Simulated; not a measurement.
# TiCs2Cl6, a composed functional: a self-consistent calculation at fixed positions

Program: an electronic-structure code (development build), plane waves with its own PAW datasets. The cell is strained, with displaced atoms. It was generated, and needn't be a real material. It carries a charge of +1 e.

## Input

Lengths are in Å, energies in eV and positions fractional. Keys for the starting density, mixing and convergence are left out.

```yaml
crystal:
  lattice:
    - [0.061784, 5.246351, 5.2669]
    - [5.219898, 0.128468, 5.200216]
    - [5.321692, 5.281461, 0.026675]
  atoms:
    - { symbol: Ti, position: [0.003126, 0.997692, 0.00563] }
    - { symbol: Cs, position: [0.247515, 0.256195, 0.251023] }
    - { symbol: Cs, position: [0.76272, 0.732295, 0.749057] }
    - { symbol: Cl, position: [0.756343, 0.242034, 0.233247] }
    - { symbol: Cl, position: [0.230973, 0.770758, 0.22454] }
    - { symbol: Cl, position: [0.232632, 0.765788, 0.761193] }
    - { symbol: Cl, position: [0.774542, 0.217056, 0.774686] }
    - { symbol: Cl, position: [0.232417, 0.223247, 0.77384] }
    - { symbol: Cl, position: [0.764906, 0.76851, 0.239] }
kpoints:
  mp_grid: { grid: [3, 3, 3], shift: [0.5, 0.0, 0.5] }
magnetization:
  spin_polarized: false
scf:
  occupations: { method: fermi_dirac }
  lower_state_search: "off"
hamiltonian:
  pseudopotentials: { kind: paw }
  xc: { exchange: { pbe: 0.71, b88: 0.29 }, correlation: lda }
total_charge: 1
basis:
  ecutwfc: 420
```

## Result

- Free energy: -20617.7343 eV per cell, -2290.8594 eV per atom (its zero depends on the PAW datasets)
- Energy extrapolated to zero smearing: -20617.5934 eV per cell
- Valence electrons: 71
- k-points at the start of the run: 14
- Spin: not polarised

Electrons near each atom are the smooth valence density's integral over a sphere (radii in Å: Ti 1.40, Cs 1.40, Cl 1.28). The spheres may overlap, only waves up to 11 Å⁻¹ are summed, and the values aren't ionic charges.

| Atom | Electrons |
|---|---|
| Ti 1 | 10.77 |
| Cs 2 | 6.68 |
| Cs 3 | 6.68 |
| Cl 4 | 6.13 |
| Cl 5 | 6.18 |
| Cl 6 | 6.12 |
| Cl 7 | 6.14 |
| Cl 8 | 6.16 |
| Cl 9 | 6.13 |

Long-wave Fourier components of the smooth valence density, as the integral over the cell of the density times exp(-iG·r), in electrons:

| h k l | d, Å | Re | Im |
|---|---|---|---|
| 1 1 1 | 6.111 | 14.7 | -0.35 |
| 0 0 1 | 6.069 | 14.2 | -0.39 |
| 1 0 0 | 6.015 | 14.4 | -0.20 |
| 0 1 0 | 5.913 | 13.6 | 0.21 |
| 0 1 1 | 5.238 | 9.02 | -0.26 |
| 1 1 0 | 5.220 | 9.20 | -0.13 |
| 1 0 1 | 5.197 | 9.35 | 0.23 |
| 1 1 2 | 3.749 | 8.35 | -1.65 |
| 2 1 1 | 3.717 | 8.34 | -0.27 |
| 1 0 -1 | 3.712 | 8.10 | -0.90 |
| 1 2 1 | 3.682 | 8.11 | 0.46 |
| 0 1 -1 | 3.650 | 8.40 | -0.52 |
| 1 -1 0 | 3.633 | 8.07 | -1.05 |
| 0 1 2 | 3.185 | 7.80 | -0.40 |

This state isn't known to be the ground state.
